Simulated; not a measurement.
# Se2PrRb, PBE: a self-consistent calculation at fixed positions

Program: an electronic-structure code (development build), plane waves with its own PAW datasets. The cell is strained, with displaced atoms. It was generated, and needn't be a real material.

## Input

Lengths are in Å, energies in eV and positions fractional. Keys for the starting density, mixing and convergence are left out.

```yaml
crystal:
  lattice:
    - [4.367712, -0.060578, -0.031613]
    - [-2.236318, 3.676005, 0.030433]
    - [-2.258614, 1.276125, 7.776795]
  atoms:
    - { symbol: Se, position: [0.232463, 0.773436, 0.713948] }
    - { symbol: Se, position: [0.774804, 0.241569, 0.300561] }
    - { symbol: Pr, position: [0.486647, 0.492544, 0.490486] }
    - { symbol: Rb, position: [0.988006, 0.995234, 0.998439] }
kpoints:
  mp_grid: { grid: [5, 5, 3], shift: [0.0, 0.5, 0.5] }
magnetization:
  spin_polarized: true
scf:
  occupations: { method: fermi_dirac }
hamiltonian:
  pseudopotentials: { kind: paw }
  xc: pbe
basis:
  ecutwfc: 420
```

## Result

- Free energy: -21146.8096 eV per cell, -5286.7024 eV per atom (its zero depends on the PAW datasets)
- Energy extrapolated to zero smearing: -21146.7298 eV per cell
- Valence electrons: 54
- k-points at the start of the run: 38
- Spin: collinear
- Total spin moment of the cell: about 2.0 μB

Electrons near each atom are the smooth valence density's integral over a sphere (radii in Å: Se 1.40, Pr 1.40, Rb 1.40). The spheres may overlap, only waves up to 11 Å⁻¹ are summed, and the values aren't ionic charges. The spin moments are the program's own, from other spheres that don't overlap.

| Atom | Electrons | Spin moment, μB |
|---|---|---|
| Se 1 | 15.08 | -0.05 |
| Se 2 | 15.16 | -0.04 |
| Pr 3 | 10.40 | 2.00 |
| Rb 4 | 7.48 | 0.00 |

Long-wave Fourier components of the smooth valence density, as its integral over the cell times exp(-iG·r), in electrons:

| h k l | d, Å | Re | Im |
|---|---|---|---|
| 0 0 1 | 7.755 | -11.5 | -0.18 |
| 0 0 2 | 3.878 | -8.63 | 2.98 |
| 1 -1 -1 | 3.753 | -0.99 | 0.42 |
| 1 0 0 | 3.649 | 1.41 | -0.28 |
| 0 1 0 | 3.596 | 0.62 | -0.30 |
| 1 -1 0 | 3.589 | -11.6 | -0.09 |
| 1 0 -1 | 3.534 | -12.0 | -0.04 |
| 0 1 1 | 3.486 | -11.8 | 3.11 |
| 1 -1 -2 | 3.201 | 32.3 | 2.13 |
| 1 0 1 | 3.110 | 30.8 | -0.21 |
| 0 1 -1 | 3.078 | 30.9 | -0.02 |
| 1 -1 1 | 2.916 | 9.02 | -0.52 |
| 1 0 -2 | 2.908 | 7.16 | 1.00 |
| 0 1 2 | 2.880 | 7.76 | -1.97 |

This state isn't known to be the ground state. An open f shell has many self-consistent states, and a run often ends in a higher one.
